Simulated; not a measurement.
# B6Si, PBE: a self-consistent calculation at fixed positions

Program: an electronic-structure code (development build), plane waves with its own PAW datasets. The cell is strained, with displaced atoms. It was generated, and needn't be a real material.

## Input

Lengths are in Å, energies in eV and positions fractional. Keys for the starting density, mixing and convergence are left out.

```yaml
crystal:
  lattice:
    - [4.124207, -0.103139, -0.029538]
    - [-0.103139, 4.197809, 0.036968]
    - [-0.029538, 0.036968, 4.223156]
  atoms:
    - { symbol: B, position: [0.256695, 0.504509, 0.516246] }
    - { symbol: B, position: [0.503955, 0.240134, 0.497022] }
    - { symbol: B, position: [0.755718, 0.486466, 0.471899] }
    - { symbol: B, position: [0.508246, 0.754776, 0.505715] }
    - { symbol: B, position: [0.518425, 0.502268, 0.239858] }
    - { symbol: B, position: [0.50161, 0.48807, 0.737464] }
    - { symbol: Si, position: [0.978023, 0.0055, 0.987726] }
kpoints:
  mp_grid: { grid: [5, 4, 4], shift: [0.5, 0.0, 0.0] }
magnetization:
  spin_polarized: false
scf:
  occupations: { method: fermi_dirac }
  lower_state_search: "off"
hamiltonian:
  pseudopotentials: { kind: paw }
  xc: pbe
basis:
  ecutwfc: 420
```

## Result

- Free energy: -1559.5333 eV per cell, -222.7905 eV per atom (its zero depends on the PAW datasets)
- Energy extrapolated to zero smearing: -1559.5302 eV per cell
- Valence electrons: 22
- k-points at the start of the run: 42
- Spin: not polarised

Electrons near each atom are the smooth valence density's integral over a sphere (radii in Å: B 1.15, Si 1.40). The spheres may overlap, only waves up to 11 Å⁻¹ are summed, and the values aren't ionic charges.

| Atom | Electrons |
|---|---|
| B 1 | 4.39 |
| B 2 | 4.34 |
| B 3 | 4.45 |
| B 4 | 4.26 |
| B 5 | 4.21 |
| B 6 | 4.50 |
| Si 7 | 2.37 |

Long-wave Fourier components of the smooth valence density, as its integral over the cell times exp(-iG·r), in electrons:

| h k l | d, Å | Re | Im |
|---|---|---|---|
| 0 0 1 | 4.222 | -6.59 | 0.03 |
| 0 1 0 | 4.194 | -6.38 | -0.31 |
| 1 0 0 | 4.120 | -6.49 | 0.66 |
| 1 -1 0 | 3.014 | 3.66 | -0.14 |
| 0 1 1 | 3.001 | 3.80 | 0.23 |
| 1 0 -1 | 2.969 | 3.34 | 0.03 |
| 0 1 -1 | 2.950 | 3.65 | -0.09 |
| 1 0 1 | 2.929 | 4.28 | 0.00 |
| 1 1 0 | 2.869 | 3.59 | -0.02 |
| 1 -1 -1 | 2.479 | 0.79 | -0.01 |
| 1 -1 1 | 2.428 | -0.12 | 0.14 |
| 1 1 1 | 2.376 | -0.46 | 0.04 |
| 1 1 -1 | 2.371 | 0.43 | -0.04 |
| 0 0 2 | 2.111 | 1.46 | -0.13 |

This state isn't known to be the ground state.
